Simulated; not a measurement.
# Au4Ba2P8, PBE: a self-consistent calculation at fixed positions

Program: an electronic-structure code (development build), plane waves with its own PAW datasets. The cell is disordered. It was generated, and needn't be a real material.

## Input

Lengths are in Å, energies in eV and positions fractional. Keys for the starting density, mixing and convergence are left out.

```yaml
crystal:
  lattice:
    - [7.916516, -1.001782, -0.68248]
    - [1.143517, 6.555289, -0.292348]
    - [-0.712851, 0.356171, 6.394631]
  atoms:
    - { symbol: Au, position: [0.34592, 0.840197, 0.59018] }
    - { symbol: Au, position: [0.045122, 0.423927, 0.328738] }
    - { symbol: Au, position: [0.514058, 0.315773, 0.156877] }
    - { symbol: Au, position: [0.802302, 0.035111, 0.751661] }
    - { symbol: Ba, position: [0.438478, 0.337149, 0.638905] }
    - { symbol: Ba, position: [0.592545, 0.805938, 0.089663] }
    - { symbol: P, position: [0.110075, 0.610534, 0.71143] }
    - { symbol: P, position: [0.980221, 0.819693, 0.384577] }
    - { symbol: P, position: [0.794167, 0.631387, 0.711203] }
    - { symbol: P, position: [0.090741, 0.802895, 0.044008] }
    - { symbol: P, position: [0.791976, 0.370361, 0.989837] }
    - { symbol: P, position: [0.813472, 0.149949, 0.352274] }
    - { symbol: P, position: [0.089427, 0.112856, 0.616192] }
    - { symbol: P, position: [0.28026, 0.06462, 0.232834] }
kpoints:
  mp_grid: { grid: [3, 3, 3], shift: [0.0, 0.0, 0.0] }
magnetization:
  spin_polarized: false
scf:
  occupations: { method: fermi_dirac }
  lower_state_search: "off"
hamiltonian:
  pseudopotentials: { kind: paw }
  xc: pbe
basis:
  ecutwfc: 420
```

## Result

- Free energy: -70540.8965 eV per cell, -5038.6355 eV per atom (its zero depends on the PAW datasets)
- Energy extrapolated to zero smearing: -70540.7930 eV per cell
- Valence electrons: 136
- k-points at the start of the run: 14
- Spin: not polarised

Electrons near each atom are the smooth valence density's integral over a sphere (radii in Å: Au 1.40, Ba 1.40, P 1.39). The spheres may overlap, only waves up to 11 Å⁻¹ are summed, and the values aren't ionic charges.

| Atom | Electrons |
|---|---|
| Au 1 | 17.79 |
| Au 2 | 17.75 |
| Au 3 | 17.81 |
| Au 4 | 17.75 |
| Ba 5 | 7.40 |
| Ba 6 | 7.36 |
| P 7 | 4.30 |
| P 8 | 4.38 |
| P 9 | 4.20 |
| P 10 | 4.15 |
| P 11 | 4.29 |
| P 12 | 4.36 |
| P 13 | 4.25 |
| P 14 | 4.23 |

Long-wave Fourier components of the smooth valence density, as its integral over the cell times exp(-iG·r), in electrons:

| h k l | d, Å | Re | Im |
|---|---|---|---|
| 1 0 0 | 7.836 | -1.56 | 1.40 |
| 0 1 0 | 6.652 | 6.01 | -9.62 |
| 0 0 1 | 6.313 | -13.2 | -1.44 |
| 1 0 -1 | 5.483 | -3.84 | 19.0 |
| 1 1 0 | 5.200 | 6.64 | 11.3 |
| 1 -1 0 | 4.951 | -15.1 | 4.00 |
| 0 1 1 | 4.584 | -21.6 | 17.2 |
| 0 1 -1 | 4.575 | 14.2 | -31.2 |
| 1 0 1 | 4.495 | -18.9 | 17.8 |
| 1 1 -1 | 4.301 | 5.02 | -4.43 |
| 1 -1 -1 | 4.164 | 26.3 | -11.8 |
| 2 0 0 | 3.918 | 11.4 | 9.54 |
| 1 1 1 | 3.777 | 1.62 | 27.3 |
| 2 0 -1 | 3.676 | 26.6 | 17.6 |

This state isn't known to be the ground state.
